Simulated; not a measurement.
# Cr2Cl4, r2SCAN: a self-consistent calculation at fixed positions

Program: an electronic-structure code (development build), plane waves with its own PAW datasets. The cell is a known structure type with other elements put in, at an estimated volume. It was generated, and needn't be a real material.

## Input

Lengths are in Å, energies in eV and positions fractional. Keys for the starting density, mixing and convergence are left out.

```yaml
crystal:
  lattice:
    - [6.01213897, 0.0, 0.0]
    - [0.0, 6.01213897, 0.0]
    - [0.0, 0.0, 3.95208963]
  atoms:
    - { symbol: Cr, position: [0.0, 0.0, 0.0], spin: 4.0 }
    - { symbol: Cr, position: [0.5, 0.5, 0.5], spin: 4.0 }
    - { symbol: Cl, position: [0.304, 0.304, 0.0] }
    - { symbol: Cl, position: [0.696, 0.696, 0.0] }
    - { symbol: Cl, position: [0.804, 0.196, 0.5] }
    - { symbol: Cl, position: [0.196, 0.804, 0.5] }
kpoints:
  mp_grid: { grid: [3, 3, 5], shift: [0.0, 0.0, 0.5] }
magnetization:
  spin_polarized: true
scf:
  occupations: { method: fermi_dirac }
hamiltonian:
  pseudopotentials: { kind: paw }
  xc: r2scan
basis:
  ecutwfc: 500
```

## Result

- Free energy: -11107.3873 eV per cell, -1851.2312 eV per atom (its zero depends on the PAW datasets)
- Energy extrapolated to zero smearing: -11107.3371 eV per cell
- Valence electrons: 56
- k-points at the start of the run: 9
- Spin: collinear
- Total spin moment of the cell: about 8.0 μB

Electrons near each atom are the smooth valence density's integral over a sphere (radii in Å: Cr 1.40, Cl 1.28). The spheres may overlap, only waves up to 11 Å⁻¹ are summed, and the values aren't ionic charges. The spin moments are the program's own, from other spheres that don't overlap.

| Atom | Electrons | Spin moment, μB |
|---|---|---|
| Cr 1 | 12.77 | 3.65 |
| Cr 2 | 12.77 | 3.65 |
| Cl 3 | 6.24 | -0.03 |
| Cl 4 | 6.24 | -0.03 |
| Cl 5 | 6.24 | -0.03 |
| Cl 6 | 6.24 | -0.03 |

Long-wave Fourier components of the smooth valence density, as the integral over the cell of the density times exp(-iG·r), in electrons:

| h k l | d, Å | Re | Im |
|---|---|---|---|
| 1 1 0 | 4.251 | 24.2 | 0.00 |
| 1 -1 0 | 4.251 | 24.2 | 0.00 |
| 0 1 1 | 3.303 | 14.4 | 0.00 |
| 0 1 -1 | 3.303 | 14.4 | 0.00 |
| 1 0 1 | 3.303 | 14.4 | 0.00 |
| 1 0 -1 | 3.303 | 14.4 | 0.00 |
| 0 2 0 | 3.006 | 7.87 | 0.00 |
| 2 0 0 | 3.006 | 7.87 | 0.00 |
| 1 1 1 | 2.894 | -11.8 | 0.00 |
| 1 1 -1 | 2.894 | -11.8 | 0.00 |
| 1 -1 1 | 2.894 | 11.8 | 0.00 |
| 1 -1 -1 | 2.894 | 11.8 | 0.00 |
| 1 2 0 | 2.689 | 6.98 | 0.00 |
| 1 -2 0 | 2.689 | -6.98 | 0.00 |

This state isn't known to be the ground state.
